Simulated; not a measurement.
# Si2O6Na4, PBE: a self-consistent calculation at fixed positions

Program: an electronic-structure code (development build), plane waves with its own PAW datasets. The cell is a slab in vacuum. It was generated, and needn't be a real material.

## Input

Lengths are in Å, energies in eV and positions fractional. Keys for the starting density, mixing and convergence are left out.

```yaml
crystal:
  lattice:
    - [5.93978, 0.0, 0.0]
    - [-2.973743, 5.145802, 0.0]
    - [0.0, 0.0, 20.17846642]
  atoms:
    - { symbol: Si, position: [0.154976, 0.9998, 0.42124113] }
    - { symbol: Si, position: [0.843161, 0.99476, 0.55291761] }
    - { symbol: O, position: [0.425434, 0.273886, 0.43697308] }
    - { symbol: O, position: [0.576992, 0.727616, 0.55823021] }
    - { symbol: O, position: [0.131614, 0.73298, 0.44104049] }
    - { symbol: O, position: [0.845391, 0.277332, 0.55989129] }
    - { symbol: Na, position: [0.519133, 0.354002, 0.55735724] }
    - { symbol: Na, position: [0.484153, 0.668772, 0.43813087] }
    - { symbol: Na, position: [0.140616, 0.624191, 0.55688337] }
    - { symbol: Na, position: [0.832395, 0.331558, 0.44734285] }
    - { symbol: O, position: [0.066016, 0.994146, 0.57875887] }
    - { symbol: O, position: [0.912201, 0.977693, 0.46954099] }
kpoints:
  mp_grid: { grid: [4, 4, 1], shift: [0.5, 0.0, 0.0] }
magnetization:
  spin_polarized: false
scf:
  occupations: { method: fermi_dirac, width: 0.0259 }
  lower_state_search: "off"
hamiltonian:
  pseudopotentials: { kind: paw }
  xc: pbe
efield:
  axis: 3
  dipole_correction: true
  amplitude: 0.163
basis:
  ecutwfc: 420
```

## Result

- Free energy: -10628.1806 eV per cell, -885.6817 eV per atom (its zero depends on the PAW datasets)
- Energy extrapolated to zero smearing: -10628.1718 eV per cell
- Valence electrons: 80
- k-points at the start of the run: 8
- Spin: not polarised

Electrons near each atom are the smooth valence density's integral over a sphere (radii in Å: Si 1.40, O 0.95, Na 1.40). The spheres may overlap, only waves up to 11 Å⁻¹ are summed, and the values aren't ionic charges.

| Atom | Electrons |
|---|---|
| Si 1 | 5.99 |
| Si 2 | 7.93 |
| O 3 | 5.73 |
| O 4 | 5.82 |
| O 5 | 5.80 |
| O 6 | 5.79 |
| Na 7 | 8.51 |
| Na 8 | 8.43 |
| Na 9 | 8.65 |
| Na 10 | 8.51 |
| O 11 | 5.90 |
| O 12 | 5.86 |

Long-wave Fourier components of the smooth valence density, as its integral over the cell times exp(-iG·r), in electrons:

| h k l | d, Å | Re | Im |
|---|---|---|---|
| 0 0 1 | 20.178 | -73.8 | 1.10 |
| 0 0 2 | 10.089 | 56.7 | -1.93 |
| 0 0 3 | 6.726 | -32.7 | 2.17 |
| 1 -1 0 | 5.146 | 1.24 | -0.04 |
| 0 1 0 | 5.146 | -5.38 | 0.42 |
| 1 0 0 | 5.143 | 2.78 | 2.18 |
| 0 0 4 | 5.045 | 6.97 | -1.57 |
| 1 -1 1 | 4.987 | -1.47 | 0.64 |
| 1 -1 -1 | 4.987 | -0.23 | -1.30 |
| 0 1 1 | 4.986 | 5.84 | -0.04 |
| 0 1 -1 | 4.986 | 4.69 | -0.68 |
| 1 0 1 | 4.984 | -3.88 | -0.53 |
| 1 0 -1 | 4.984 | -1.22 | -4.49 |
| 1 -1 2 | 4.584 | 0.81 | -0.37 |

This state isn't known to be the ground state.
